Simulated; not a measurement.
# SbPr, PBEsol: a self-consistent calculation at fixed positions

Program: an electronic-structure code (development build), plane waves with its own PAW datasets. The cell is a known structure type with other elements put in, at an estimated volume. It was generated, and needn't be a real material.

## Input

Lengths are in Å, energies in eV and positions fractional. Keys for the starting density, mixing and convergence are left out.

```yaml
crystal:
  lattice:
    - [0.0, 3.135266, 3.135266]
    - [3.135266, 0.0, 3.135266]
    - [3.135266, 3.135266, 0.0]
  atoms:
    - { symbol: Sb, position: [0.0, 0.0, 0.0] }
    - { symbol: Pr, position: [0.5, 0.5, 0.5] }
kpoints:
  mp_grid: { grid: [5, 5, 5], shift: [0.0, 0.0, 0.0] }
magnetization:
  spin_polarized: false
scf:
  occupations: { method: fermi_dirac }
  lower_state_search: "off"
hamiltonian:
  pseudopotentials: { kind: paw }
  xc: pbesol
basis:
  ecutwfc: 420
```

## Result

- Free energy: -13251.3112 eV per cell, -6625.6556 eV per atom (its zero depends on the PAW datasets)
- Energy extrapolated to zero smearing: -13251.0748 eV per cell
- Valence electrons: 28
- k-points at the start of the run: 10
- Spin: not polarised

Electrons near each atom are the smooth valence density's integral over a sphere (radii in Å: Sb 1.40, Pr 1.40). The spheres may overlap, only waves up to 11 Å⁻¹ are summed, and the values aren't ionic charges.

| Atom | Electrons |
|---|---|
| Sb 1 | 13.30 |
| Pr 2 | 10.42 |

Long-wave Fourier components of the smooth valence density, as its integral over the cell times exp(-iG·r), in electrons:

| h k l | d, Å | Re | Im |
|---|---|---|---|
| 0 0 1 | 3.620 | 3.26 | 0.00 |
| 0 1 0 | 3.620 | 3.26 | 0.00 |
| 1 0 0 | 3.620 | 3.26 | 0.00 |
| 1 1 1 | 3.620 | 3.26 | 0.00 |
| 0 1 1 | 3.135 | 15.1 | 0.00 |
| 1 0 1 | 3.135 | 15.1 | 0.00 |
| 1 1 0 | 3.135 | 15.1 | 0.00 |
| 0 1 -1 | 2.217 | 9.78 | 0.00 |
| 1 0 -1 | 2.217 | 9.78 | 0.00 |
| 1 1 2 | 2.217 | 9.78 | 0.00 |
| 1 2 1 | 2.217 | 9.78 | 0.00 |
| 1 -1 0 | 2.217 | 9.78 | 0.00 |
| 2 1 1 | 2.217 | 9.78 | 0.00 |
| 0 1 2 | 1.891 | 3.35 | 0.00 |

This state isn't known to be the ground state.
